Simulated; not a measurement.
# NiAlDy, r2SCAN: a self-consistent calculation at fixed positions

Program: an electronic-structure code (development build), plane waves with its own PAW datasets. The cell is a known structure type with other elements put in, then strained and with its atoms displaced. It was generated, and needn't be a real material.

## Input

Lengths are in Å, energies in eV and positions fractional. Keys for the starting density, mixing and convergence are left out.

```yaml
crystal:
  lattice:
    - [0.030172, 2.971881, 2.93416]
    - [2.882311, 0.025484, 2.938849]
    - [2.904211, 2.998469, 0.003584]
  atoms:
    - { symbol: Ni, position: [0.266463, 0.252712, 0.236459], spin: 2.0 }
    - { symbol: Al, position: [0.017654, 0.031434, 0.990879] }
    - { symbol: Dy, position: [0.465396, 0.495719, 0.519471], spin: -5.0 }
kpoints:
  mp_grid: { grid: [5, 5, 5], shift: [0.0, 0.0, 0.0] }
magnetization:
  spin_polarized: true
scf:
  occupations: { method: fermi_dirac }
hamiltonian:
  pseudopotentials: { kind: paw }
  xc: r2scan
basis:
  ecutwfc: 500
```

## Result

- Free energy: -17004.0273 eV per cell, -5668.0091 eV per atom (its zero depends on the PAW datasets)
- Energy extrapolated to zero smearing: -17003.9766 eV per cell
- Valence electrons: 41
- k-points at the start of the run: 63
- Spin: collinear
- Total spin moment of the cell: about -5.4 μB

Electrons near each atom are the smooth valence density's integral over a sphere (radii in Å: Ni 1.38, Al 1.40, Dy 1.40). The spheres may overlap, only waves up to 11 Å⁻¹ are summed, and the values aren't ionic charges. The spin moments are the program's own, from other spheres that don't overlap.

| Atom | Electrons | Spin moment, μB |
|---|---|---|
| Ni 1 | 18.21 | -0.11 |
| Al 2 | 2.43 | -0.02 |
| Dy 3 | 18.20 | -4.98 |

Long-wave Fourier components of the smooth valence density, as the integral over the cell of the density times exp(-iG·r), in electrons:

| h k l | d, Å | Re | Im |
|---|---|---|---|
| 1 1 1 | 3.403 | -12.2 | 12.6 |
| 0 0 1 | 3.398 | -11.5 | -12.7 |
| 0 1 0 | 3.364 | -13.0 | -14.9 |
| 1 0 0 | 3.357 | -13.9 | -17.3 |
| 1 0 1 | 2.972 | -0.70 | 1.39 |
| 1 1 0 | 2.935 | -1.03 | 4.42 |
| 0 1 1 | 2.878 | -0.84 | -2.14 |
| 0 1 -1 | 2.089 | 19.5 | 0.26 |
| 2 1 1 | 2.088 | 19.0 | 1.55 |
| 1 1 2 | 2.086 | 19.6 | 0.55 |
| 1 2 1 | 2.058 | 19.3 | 0.80 |
| 1 0 -1 | 2.052 | 18.6 | 0.97 |
| 1 -1 0 | 2.049 | 19.2 | 0.76 |
| 2 1 2 | 1.794 | -7.85 | -10.9 |

This state isn't known to be the ground state. An open f shell has many self-consistent states, and a run often ends in a higher one.
